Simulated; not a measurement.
# Br8Sn4, PBE: a self-consistent calculation at fixed positions

Program: an electronic-structure code (development build), plane waves with its own PAW datasets. The cell is a known structure type with other elements put in, at an estimated volume. It was generated, and needn't be a real material.

## Input

Lengths are in Å, energies in eV and positions fractional. Keys for the starting density, mixing and convergence are left out.

```yaml
crystal:
  lattice:
    - [8.032538, 0.0, 0.0]
    - [0.0, 9.490001, 0.0]
    - [0.0, 0.0, 4.566168]
  atoms:
    - { symbol: Br, position: [0.022, 0.845, 0.25] }
    - { symbol: Br, position: [0.978, 0.155, 0.75] }
    - { symbol: Br, position: [0.522, 0.655, 0.25] }
    - { symbol: Br, position: [0.478, 0.345, 0.75] }
    - { symbol: Br, position: [0.644, 0.075, 0.25] }
    - { symbol: Br, position: [0.356, 0.925, 0.75] }
    - { symbol: Br, position: [0.144, 0.425, 0.25] }
    - { symbol: Br, position: [0.856, 0.575, 0.75] }
    - { symbol: Sn, position: [0.231, 0.074, 0.25] }
    - { symbol: Sn, position: [0.769, 0.926, 0.75] }
    - { symbol: Sn, position: [0.731, 0.426, 0.25] }
    - { symbol: Sn, position: [0.269, 0.574, 0.75] }
kpoints:
  mp_grid: { grid: [3, 2, 4], shift: [0.5, 0.5, 0.0] }
magnetization:
  spin_polarized: false
scf:
  occupations: { method: fermi_dirac }
  lower_state_search: "off"
hamiltonian:
  pseudopotentials: { kind: paw }
  xc: pbe
basis:
  ecutwfc: 420
```

## Result

- Free energy: -46371.0037 eV per cell, -3864.2503 eV per atom (its zero depends on the PAW datasets)
- Energy extrapolated to zero smearing: -46371.0037 eV per cell
- Valence electrons: 112
- k-points at the start of the run: 6
- Spin: not polarised

Electrons near each atom are the smooth valence density's integral over a sphere (radii in Å: Br 1.40, Sn 1.40). The spheres may overlap, only waves up to 11 Å⁻¹ are summed, and the values aren't ionic charges.

| Atom | Electrons |
|---|---|
| Br 1 | 6.08 |
| Br 2 | 6.08 |
| Br 3 | 6.08 |
| Br 4 | 6.08 |
| Br 5 | 6.09 |
| Br 6 | 6.09 |
| Br 7 | 6.09 |
| Br 8 | 6.09 |
| Sn 9 | 11.97 |
| Sn 10 | 11.97 |
| Sn 11 | 11.97 |
| Sn 12 | 11.97 |

Long-wave Fourier components of the smooth valence density, as its integral over the cell times exp(-iG·r), in electrons:

| h k l | d, Å | Re | Im |
|---|---|---|---|
| 1 1 0 | 6.131 | 5.18 | 0.00 |
| 1 -1 0 | 6.131 | 5.18 | 0.00 |
| 0 2 0 | 4.745 | 30.0 | 0.00 |
| 0 1 1 | 4.115 | -11.5 | 0.00 |
| 0 1 -1 | 4.115 | 11.5 | 0.00 |
| 1 2 0 | 4.085 | -18.5 | 0.00 |
| 1 -2 0 | 4.085 | 18.5 | 0.00 |
| 2 0 0 | 4.016 | -25.9 | 0.00 |
| 2 1 0 | 3.699 | -7.24 | 0.00 |
| 2 -1 0 | 3.699 | 7.24 | 0.00 |
| 1 1 1 | 3.662 | -23.4 | 0.00 |
| 1 1 -1 | 3.662 | 23.4 | 0.00 |
| 1 -1 1 | 3.662 | -23.4 | 0.00 |
| 1 -1 -1 | 3.662 | 23.4 | 0.00 |

This state isn't known to be the ground state.
